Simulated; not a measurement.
# Eu4Ga8, r2SCAN: a self-consistent calculation at fixed positions

Program: an electronic-structure code (development build), plane waves with its own PAW datasets. The cell matches entry 8102951 of the Crystallography Open Database, at 0.994 times its volume per atom.

## Input

Lengths are in Å, energies in eV and positions fractional. Keys for the starting density, mixing and convergence are left out.

```yaml
crystal:
  lattice:
    - [-2.31827267, 3.80507291, 3.81126042]
    - [4.63654533, -7.61014581, 7.62252085]
    - [2.31827267, 3.80507291, -3.81126042]
  atoms:
    - { symbol: Eu, position: [0.29762, 0.02381, 0.25] }
    - { symbol: Eu, position: [0.29762, 0.52381, 0.25] }
    - { symbol: Eu, position: [0.70238, 0.47619, 0.75] }
    - { symbol: Eu, position: [0.70238, 0.97619, 0.75] }
    - { symbol: Ga, position: [0.09523, 0.33044, 0.43435] }
    - { symbol: Ga, position: [0.09523, 0.83044, 0.43435] }
    - { symbol: Ga, position: [0.72653, 0.33044, 0.06565] }
    - { symbol: Ga, position: [0.72653, 0.83044, 0.06565] }
    - { symbol: Ga, position: [0.90477, 0.16956, 0.56565] }
    - { symbol: Ga, position: [0.90477, 0.66956, 0.56565] }
    - { symbol: Ga, position: [0.27347, 0.16956, 0.93435] }
    - { symbol: Ga, position: [0.27347, 0.66956, 0.93435] }
kpoints:
  mp_grid: { grid: [4, 3, 5], shift: [0.0, 0.5, 0.5] }
magnetization:
  spin_polarized: true
scf:
  occupations: { method: gaussian, width: 0.0467 }
hamiltonian:
  pseudopotentials: { kind: paw }
  xc: r2scan
basis:
  ecutwfc: 500
```

## Result

- Free energy: -65450.5862 eV per cell, -5454.2155 eV per atom (its zero depends on the PAW datasets)
- Energy extrapolated to zero smearing: -65450.5839 eV per cell
- Valence electrons: 172
- k-points at the start of the run: 31
- Spin: collinear
- Total spin moment of the cell: about 28.2 μB

Electrons near each atom are the smooth valence density's integral over a sphere (radii in Å: Eu 1.40, Ga 1.40). The spheres may overlap, only waves up to 11 Å⁻¹ are summed, and the values aren't ionic charges. The spin moments are the program's own, from other spheres that don't overlap.

| Atom | Electrons | Spin moment, μB |
|---|---|---|
| Eu 1 | 14.84 | 6.84 |
| Eu 2 | 14.84 | 6.84 |
| Eu 3 | 14.84 | 6.84 |
| Eu 4 | 14.84 | 6.84 |
| Ga 5 | 12.09 | -0.02 |
| Ga 6 | 12.09 | -0.02 |
| Ga 7 | 12.09 | -0.03 |
| Ga 8 | 12.09 | -0.03 |
| Ga 9 | 12.09 | -0.02 |
| Ga 10 | 12.09 | -0.02 |
| Ga 11 | 12.09 | -0.03 |
| Ga 12 | 12.09 | -0.03 |

Long-wave Fourier components of the smooth valence density, as its integral over the cell times exp(-iG·r), in electrons:

| h k l | d, Å | Re | Im |
|---|---|---|---|
| 0 2 -1 | 5.386 | -14.9 | 0.00 |
| 1 0 0 | 5.386 | 14.9 | 0.00 |
| 0 2 0 | 3.961 | 1.22 | 0.00 |
| 1 0 -1 | 3.961 | 1.23 | 0.00 |
| 1 2 -1 | 3.811 | 2.91 | 0.00 |
| 1 -2 1 | 3.805 | 9.18 | 0.00 |
| 0 4 -1 | 2.746 | 45.2 | 0.00 |
| 1 2 0 | 2.746 | -45.2 | 0.00 |
| 1 2 -2 | 2.746 | 45.2 | 0.00 |
| 2 0 -1 | 2.746 | -45.2 | 0.00 |
| 1 0 1 | 2.744 | -59.0 | 0.00 |
| 1 -4 1 | 2.744 | -59.0 | 0.00 |
| 0 2 -2 | 2.744 | -59.0 | 0.00 |
| 2 -2 0 | 2.744 | -59.0 | 0.00 |

This state isn't known to be the ground state.
